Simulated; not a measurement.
# C8Cu2Si8Sb2B4O8F2, a composed functional: a self-consistent calculation at fixed positions

Program: an electronic-structure code (development build), plane waves with its own PAW datasets. The cell is a stack of two films. It was generated, and needn't be a real material.

## Input

Lengths are in Å, energies in eV and positions fractional. Keys for the starting density, mixing and convergence are left out.

```yaml
crystal:
  lattice:
    - [4.473351, -0.039891, -0.101573]
    - [0.232115, -7.300523, 0.125618]
    - [-0.282078, -0.221864, 12.423115]
  atoms:
    - { symbol: C, position: [0.12891, 0.773578, 0.026517] }
    - { symbol: C, position: [0.851478, 0.887758, 0.272372] }
    - { symbol: C, position: [0.299895, 0.074312, 0.158661] }
    - { symbol: C, position: [0.006473, 0.198123, 0.409358] }
    - { symbol: C, position: [0.388534, 0.65358, 0.24146] }
    - { symbol: C, position: [0.094597, 0.780333, 0.493877] }
    - { symbol: C, position: [0.76496, 0.303772, 0.185834] }
    - { symbol: C, position: [0.483132, 0.424699, 0.43727] }
    - { symbol: Cu, position: [0.231764, 0.425785, 0.083139] }
    - { symbol: Cu, position: [0.936305, 0.542162, 0.3453] }
    - { symbol: Si, position: [0.613762, 0.801582, 0.092566] }
    - { symbol: Si, position: [0.299371, 0.945321, 0.352147] }
    - { symbol: Si, position: [0.842902, 0.029866, 0.09717] }
    - { symbol: Si, position: [0.536824, 0.166938, 0.333847] }
    - { symbol: Si, position: [0.939654, 0.617661, 0.176761] }
    - { symbol: Si, position: [0.602676, 0.717452, 0.412182] }
    - { symbol: Si, position: [0.556651, 0.228773, 0.009821] }
    - { symbol: Si, position: [0.25153, 0.357378, 0.262896] }
    - { symbol: Sb, position: [0.640869, 0.873923, 0.615206] }
    - { symbol: Sb, position: [0.965855, 0.30559, 0.527124] }
    - { symbol: B, position: [0.168084, 0.85375, 0.784454] }
    - { symbol: B, position: [0.058374, 0.257256, 0.833384] }
    - { symbol: O, position: [0.470735, 0.844245, 0.792867] }
    - { symbol: O, position: [0.723098, 0.245889, 0.820224] }
    - { symbol: F, position: [0.567051, 0.641881, 0.921514] }
    - { symbol: F, position: [0.656523, 0.470233, 0.687012] }
    - { symbol: O, position: [0.02101, 0.867265, 0.686443] }
    - { symbol: O, position: [0.175601, 0.26373, 0.922469] }
    - { symbol: B, position: [0.61944, 0.834786, 0.888057] }
    - { symbol: B, position: [0.562711, 0.279734, 0.724257] }
    - { symbol: O, position: [0.550696, 0.942418, 0.972015] }
    - { symbol: O, position: [0.659223, 0.163769, 0.647535] }
    - { symbol: O, position: [0.962931, 0.845952, 0.86972] }
    - { symbol: O, position: [0.261678, 0.27378, 0.751931] }
kpoints:
  mp_grid: { grid: [4, 3, 2], shift: [0.5, 0.0, 0.0] }
magnetization:
  spin_polarized: false
scf:
  occupations: { method: fermi_dirac }
  lower_state_search: "off"
hamiltonian:
  pseudopotentials: { kind: paw }
  xc:
    exchange: { pbe: { weight: 1.0, kappa: 0.99, mu: 0.2147 } }
    correlation: lyp
basis:
  ecutwfc: 420
```

## Result

- Free energy: -40065.0589 eV per cell, -1178.3841 eV per atom (its zero depends on the PAW datasets)
- Energy extrapolated to zero smearing: -40064.8739 eV per cell
- Valence electrons: 206
- k-points at the start of the run: 12
- Spin: not polarised

Electrons near each atom are the smooth valence density's integral over a sphere (radii in Å: C 1.06, Cu 1.40, Si 1.40, Sb 1.40, B 1.15, O 0.95, F 0.96). The spheres may overlap, only waves up to 11 Å⁻¹ are summed, and the values aren't ionic charges.

| Atom | Electrons |
|---|---|
| C 1 | 3.26 |
| C 2 | 3.39 |
| C 3 | 3.39 |
| C 4 | 4.04 |
| C 5 | 3.45 |
| C 6 | 3.26 |
| C 7 | 3.39 |
| C 8 | 3.39 |
| Cu 9 | 18.71 |
| Cu 10 | 19.04 |
| Si 11 | 4.34 |
| Si 12 | 3.80 |
| Si 13 | 3.98 |
| Si 14 | 4.03 |
| Si 15 | 3.96 |
| Si 16 | 3.65 |
| Si 17 | 3.53 |
| Si 18 | 3.96 |
| Sb 19 | 13.18 |
| Sb 20 | 13.63 |
| B 21 | 5.22 |
| B 22 | 5.59 |
| O 23 | 6.15 |
| O 24 | 5.97 |
| F 25 | 6.79 |
| F 26 | 6.76 |
| O 27 | 5.98 |
| O 28 | 6.03 |
| B 29 | 5.64 |
| B 30 | 5.75 |
| O 31 | 6.03 |
| O 32 | 5.89 |
| O 33 | 5.86 |
| O 34 | 6.03 |

Long-wave Fourier components of the smooth valence density, as its integral over the cell times exp(-iG·r), in electrons:

| h k l | d, Å | Re | Im |
|---|---|---|---|
| 0 0 1 | 12.407 | 1.50 | 3.59 |
| 0 1 0 | 7.295 | -14.1 | -7.06 |
| 0 1 1 | 6.390 | 2.20 | 30.7 |
| 0 0 2 | 6.204 | -2.25 | -0.30 |
| 0 1 -1 | 6.191 | 0.96 | -26.2 |
| 0 1 2 | 4.812 | -12.5 | -11.1 |
| 0 1 -2 | 4.644 | 7.18 | 2.07 |
| 1 0 0 | 4.466 | 8.59 | 7.96 |
| 1 0 -1 | 4.266 | -2.18 | -5.28 |
| 1 0 1 | 4.141 | -30.9 | -45.0 |
| 0 0 3 | 4.136 | 15.0 | -8.38 |
| 1 1 0 | 3.882 | -27.7 | 2.10 |
| 1 -1 0 | 3.740 | -4.08 | 19.2 |
| 1 1 -1 | 3.728 | -8.80 | 0.25 |

This state isn't known to be the ground state.
